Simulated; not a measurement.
# F6Cd2Sn4, PBE: a self-consistent calculation at fixed positions

Program: an electronic-structure code (development build), plane waves with its own PAW datasets. The cell is a known structure type with other elements put in, then strained and with its atoms displaced. It was generated, and needn't be a real material.

## Input

Lengths are in Å, energies in eV and positions fractional. Keys for the starting density, mixing and convergence are left out.

```yaml
crystal:
  lattice:
    - [-0.007236, 4.232821, 0.009826]
    - [6.437434, -2.127587, -0.059098]
    - [0.074964, -0.020997, -8.994266]
  atoms:
    - { symbol: F, position: [0.214696, 0.402305, 0.458658] }
    - { symbol: F, position: [0.763309, 0.573123, 0.963545] }
    - { symbol: F, position: [0.192051, 0.421486, 0.052786] }
    - { symbol: F, position: [0.75869, 0.577816, 0.54316] }
    - { symbol: Cd, position: [0.018115, 0.041911, 0.764686] }
    - { symbol: Cd, position: [0.995888, 0.967552, 0.251225] }
    - { symbol: F, position: [0.284699, 0.561073, 0.732347] }
    - { symbol: F, position: [0.708534, 0.420937, 0.255155] }
    - { symbol: Sn, position: [0.413928, 0.760622, 0.552359] }
    - { symbol: Sn, position: [0.613911, 0.261576, 0.073876] }
    - { symbol: Sn, position: [0.38375, 0.728426, 0.941921] }
    - { symbol: Sn, position: [0.64524, 0.280711, 0.430555] }
kpoints:
  mp_grid: { grid: [5, 3, 2], shift: [0.5, 0.0, 0.5] }
magnetization:
  spin_polarized: false
scf:
  occupations: { method: fermi_dirac }
  lower_state_search: "off"
hamiltonian:
  pseudopotentials: { kind: paw }
  xc: pbe
basis:
  ecutwfc: 420
```

## Result

- Free energy: -45455.1071 eV per cell, -3787.9256 eV per atom (its zero depends on the PAW datasets)
- Energy extrapolated to zero smearing: -45455.0629 eV per cell
- Valence electrons: 138
- k-points at the start of the run: 15
- Spin: not polarised

Electrons near each atom are the smooth valence density's integral over a sphere (radii in Å: F 0.96, Cd 1.40, Sn 1.40). The spheres may overlap, only waves up to 11 Å⁻¹ are summed, and the values aren't ionic charges.

| Atom | Electrons |
|---|---|
| F 1 | 6.71 |
| F 2 | 6.72 |
| F 3 | 6.71 |
| F 4 | 6.72 |
| Cd 5 | 18.62 |
| Cd 6 | 18.65 |
| F 7 | 6.72 |
| F 8 | 6.90 |
| Sn 9 | 12.11 |
| Sn 10 | 12.27 |
| Sn 11 | 12.08 |
| Sn 12 | 12.58 |

Long-wave Fourier components of the smooth valence density, as its integral over the cell times exp(-iG·r), in electrons:

| h k l | d, Å | Re | Im |
|---|---|---|---|
| 0 0 1 | 8.993 | 0.20 | -3.11 |
| 0 1 0 | 6.433 | -3.64 | -2.49 |
| 0 1 1 | 5.274 | -17.2 | 0.35 |
| 0 1 -1 | 5.191 | 19.0 | -0.92 |
| 0 0 2 | 4.497 | 5.74 | 1.28 |
| 1 -1 0 | 4.025 | 12.7 | 1.12 |
| 1 0 0 | 4.017 | 3.35 | 1.62 |
| 0 1 2 | 3.715 | -37.6 | 6.72 |
| 1 -1 -1 | 3.687 | 22.3 | -2.82 |
| 1 0 1 | 3.669 | 19.2 | -2.02 |
| 1 0 -1 | 3.666 | -14.5 | -1.58 |
| 1 -1 1 | 3.661 | -21.4 | 1.75 |
| 0 1 -2 | 3.657 | -38.6 | 0.81 |
| 0 2 0 | 3.217 | 11.0 | 3.42 |

This state isn't known to be the ground state.
